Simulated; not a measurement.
# K2Sc2S4, a composed functional: a self-consistent calculation at fixed positions

Program: an electronic-structure code (development build), plane waves with its own PAW datasets. The cell is a known structure type with other elements put in, at an estimated volume, with no exact symmetry. It was generated, and needn't be a real material.

## Input

Lengths are in Å, energies in eV and positions fractional. Keys for the starting density, mixing and convergence are left out.

```yaml
crystal:
  lattice:
    - [5.59437834, 3.41466606, 0.04672586]
    - [-1.92894695, 3.5257831, 0.05259179]
    - [0.02650444, -2.21984133, 7.32325504]
  atoms:
    - { symbol: K, position: [0.001974, 0.017255, 0.982785] }
    - { symbol: K, position: [0.500288, 0.51133, 0.989827] }
    - { symbol: Sc, position: [0.239991, 0.774965, 0.51561] }
    - { symbol: Sc, position: [0.749864, 0.242425, 0.503445] }
    - { symbol: S, position: [0.112766, 0.367495, 0.707523] }
    - { symbol: S, position: [0.632957, 0.846488, 0.686721] }
    - { symbol: S, position: [0.380643, 0.139052, 0.313671] }
    - { symbol: S, position: [0.880004, 0.600279, 0.303059] }
kpoints:
  mp_grid: { grid: [3, 5, 3], shift: [0.0, 0.5, 0.5] }
magnetization:
  spin_polarized: false
scf:
  occupations: { method: fermi_dirac }
  lower_state_search: "off"
hamiltonian:
  pseudopotentials: { kind: paw }
  xc: { exchange: slater, correlation: vwn5 }
basis:
  ecutwfc: 420
```

## Result

- Free energy: -10664.0065 eV per cell, -1333.0008 eV per atom (its zero depends on the PAW datasets)
- Energy extrapolated to zero smearing: -10664.0064 eV per cell
- Valence electrons: 64
- k-points at the start of the run: 23
- Spin: not polarised

Electrons near each atom are the smooth valence density's integral over a sphere (radii in Å: K 1.40, Sc 1.40, S 1.32). The spheres may overlap, only waves up to 11 Å⁻¹ are summed, and the values aren't ionic charges.

| Atom | Electrons |
|---|---|
| K 1 | 7.87 |
| K 2 | 7.85 |
| Sc 3 | 9.40 |
| Sc 4 | 9.49 |
| S 5 | 5.35 |
| S 6 | 5.34 |
| S 7 | 5.28 |
| S 8 | 5.29 |

Long-wave Fourier components of the smooth valence density, as its integral over the cell times exp(-iG·r), in electrons:

| h k l | d, Å | Re | Im |
|---|---|---|---|
| 0 0 1 | 7.355 | -11.0 | 2.57 |
| 1 0 0 | 6.488 | 1.02 | 0.44 |
| 1 0 -1 | 5.225 | -0.52 | -1.32 |
| 1 0 1 | 4.571 | 0.42 | 0.31 |
| 0 1 0 | 3.898 | 0.48 | -0.70 |
| 0 1 -1 | 3.846 | -0.44 | -0.74 |
| 0 0 2 | 3.678 | 15.0 | 0.72 |
| 1 1 -1 | 3.437 | 0.99 | -2.22 |
| 1 0 -2 | 3.401 | -0.28 | -0.44 |
| 1 1 0 | 3.361 | 11.9 | -2.21 |
| 1 -1 0 | 3.321 | -2.16 | -0.25 |
| 2 0 0 | 3.244 | -1.82 | -1.00 |
| 1 -1 1 | 3.194 | 12.5 | 3.29 |
| 0 1 1 | 3.146 | -2.42 | 0.36 |

This state isn't known to be the ground state.
